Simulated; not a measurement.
# Ho4C8, r2SCAN +U: a self-consistent calculation at fixed positions

Program: an electronic-structure code (development build), plane waves with its own PAW datasets. The cell is strained, with displaced atoms. It was generated, and needn't be a real material.

## Input

Lengths are in Å, energies in eV and positions fractional. Keys for the starting density, mixing and convergence are left out.

```yaml
crystal:
  lattice:
    - [-1.831619, 1.83784, 3.091242]
    - [5.487291, 1.815775, 3.099834]
    - [1.809553, 5.530155, -3.114171]
  atoms:
    - { symbol: Ho, position: [0.023016, 0.980134, 0.997069] }
    - { symbol: Ho, position: [0.493913, 0.482005, 0.99837] }
    - { symbol: Ho, position: [0.518993, 0.989274, 0.518322] }
    - { symbol: Ho, position: [0.997979, 0.501974, 0.495574] }
    - { symbol: C, position: [0.896339, 0.199878, 0.299245] }
    - { symbol: C, position: [0.387473, 0.689697, 0.29805] }
    - { symbol: C, position: [0.390904, 0.206641, 0.796118] }
    - { symbol: C, position: [0.884188, 0.694384, 0.80628] }
    - { symbol: C, position: [0.152593, 0.291454, 0.205511] }
    - { symbol: C, position: [0.632467, 0.787754, 0.203949] }
    - { symbol: C, position: [0.581822, 0.302684, 0.701364] }
    - { symbol: C, position: [0.091069, 0.801348, 0.700169] }
kpoints:
  mp_grid: { grid: [5, 3, 3], shift: [0.5, 0.0, 0.5] }
magnetization:
  spin_polarized: false
scf:
  occupations: { method: fermi_dirac }
hamiltonian:
  pseudopotentials: { kind: paw }
  xc: r2scan
  hubbard: { projectors: atomic, sites: [{ species: Ho, l: f, u_eff: 3.79 }] }
basis:
  ecutwfc: 500
```

## Result

- Free energy: -47322.9297 eV per cell, -3943.5775 eV per atom (its zero depends on the PAW datasets)
- Energy extrapolated to zero smearing: -47322.7639 eV per cell
- Valence electrons: 116
- k-points at the start of the run: 23
- Spin: not polarised

Electrons near each atom are the smooth valence density's integral over a sphere (radii in Å: Ho 1.40, C 1.06). The spheres may overlap, only waves up to 11 Å⁻¹ are summed, and the values aren't ionic charges.

| Atom | Electrons |
|---|---|
| Ho 1 | 18.90 |
| Ho 2 | 18.96 |
| Ho 3 | 18.90 |
| Ho 4 | 18.91 |
| C 5 | 4.04 |
| C 6 | 4.12 |
| C 7 | 4.55 |
| C 8 | 4.25 |
| C 9 | 4.08 |
| C 10 | 4.10 |
| C 11 | 4.53 |
| C 12 | 4.27 |

Eigenvalues of the Hubbard occupation matrices (for one spin):

- Ho 1 4f: 0.01 0.20 1.00 1.00 1.00 1.00 1.00
- Ho 2 4f: 0.01 0.18 1.00 1.00 1.00 1.00 1.00
- Ho 3 4f: 0.01 0.20 1.00 1.00 1.00 1.00 1.00
- Ho 4 4f: 0.01 0.19 1.00 1.00 1.00 1.00 1.00

Long-wave Fourier components of the smooth valence density, as the integral over the cell of the density times exp(-iG·r), in electrons:

| h k l | d, Å | Re | Im |
|---|---|---|---|
| 0 0 1 | 6.351 | 0.06 | 2.03 |
| 0 1 0 | 6.309 | -0.66 | 1.58 |
| 0 1 1 | 5.177 | -0.05 | 1.72 |
| 0 1 -1 | 3.999 | 0.06 | -3.30 |
| 1 0 0 | 3.975 | -0.43 | -1.23 |
| 1 0 -1 | 3.595 | 0.01 | -2.48 |
| 1 1 0 | 3.595 | -0.90 | 4.16 |
| 1 0 1 | 3.182 | -0.73 | -6.23 |
| 0 1 2 | 3.177 | 0.00 | -2.46 |
| 0 0 2 | 3.175 | 39.2 | -1.36 |
| 1 -1 0 | 3.172 | 2.02 | -3.49 |
| 0 2 1 | 3.161 | -1.96 | 6.65 |
| 1 1 1 | 3.158 | 40.5 | 0.23 |
| 0 2 0 | 3.154 | 38.7 | 7.48 |

This state isn't known to be the ground state. Spin polarisation was switched off, and a magnetic state may lie much lower.
